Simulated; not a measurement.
# PdCCa3, r2SCAN0: a self-consistent calculation at fixed positions

Program: an electronic-structure code (development build), plane waves with its own PAW datasets. The cell is a crystal's, with a point defect. It was generated, and needn't be a real material.

## Input

Lengths are in Å, energies in eV and positions fractional. Keys for the starting density, mixing and convergence are left out.

```yaml
crystal:
  lattice:
    - [4.642846, 0.107724, 0.211864]
    - [0.107724, 4.671045, -0.064118]
    - [0.211864, -0.064118, 4.46769]
  atoms:
    - { symbol: Pd, position: [0.991267, 0.969312, 0.017617] }
    - { symbol: C, position: [0.513414, 0.549582, 0.490581] }
    - { symbol: Ca, position: [0.041642, 0.51357, 0.493438] }
    - { symbol: Ca, position: [0.51462, 0.967528, 0.50652] }
    - { symbol: Ca, position: [0.529694, 0.48312, 0.023916] }
kpoints:
  mp_grid: { grid: [2, 2, 2], shift: [0, 0, 0] }
magnetization:
  spin_polarized: false
scf:
  occupations: { method: cold, width: 0.0317 }
hamiltonian:
  pseudopotentials: { kind: paw }
  xc: r2scan0
basis:
  ecutwfc: 500
```

## Result

The hybrid ran on the mesh above. Its free energy and density were then corrected to a 4×4×4 mesh, by adding the change that an r2SCAN run showed between the two meshes.

- Free energy: -12698.1651 eV per cell, -2539.6330 eV per atom (its zero depends on the PAW datasets)
- Valence electrons: 52
- k-points at the start of the run: 8
- Spin: not polarised

Electrons near each atom are the smooth valence density's integral over a sphere (radii in Å: Pd 1.40, C 1.06, Ca 1.40). The spheres may overlap, only waves up to 11 Å⁻¹ are summed, and the values aren't ionic charges.

| Atom | Electrons |
|---|---|
| Pd 1 | 17.34 |
| C 2 | 3.95 |
| Ca 3 | 8.74 |
| Ca 4 | 8.95 |
| Ca 5 | 8.84 |

Long-wave Fourier components of the smooth valence density, as its integral over the cell times exp(-iG·r), in electrons:

| h k l | d, Å | Re | Im |
|---|---|---|---|
| 0 1 0 | 4.666 | 3.74 | 5.38 |
| 1 0 0 | 4.624 | 3.79 | 1.29 |
| 0 0 1 | 4.452 | 3.75 | -2.95 |
| 1 0 1 | 3.369 | 10.1 | 1.77 |
| 1 1 0 | 3.366 | 9.40 | 2.88 |
| 0 1 -1 | 3.272 | 8.97 | -1.05 |
| 1 -1 0 | 3.208 | 9.18 | 0.02 |
| 0 1 1 | 3.172 | 9.16 | -0.66 |
| 1 0 -1 | 3.066 | 8.99 | 3.21 |
| 1 1 1 | 2.746 | 23.9 | -0.17 |
| 1 -1 1 | 2.716 | 23.0 | -7.88 |
| 1 1 -1 | 2.628 | 22.5 | 3.81 |
| 1 -1 -1 | 2.502 | 22.0 | -3.51 |
| 0 2 0 | 2.333 | 22.6 | 4.14 |

This state isn't known to be the ground state.
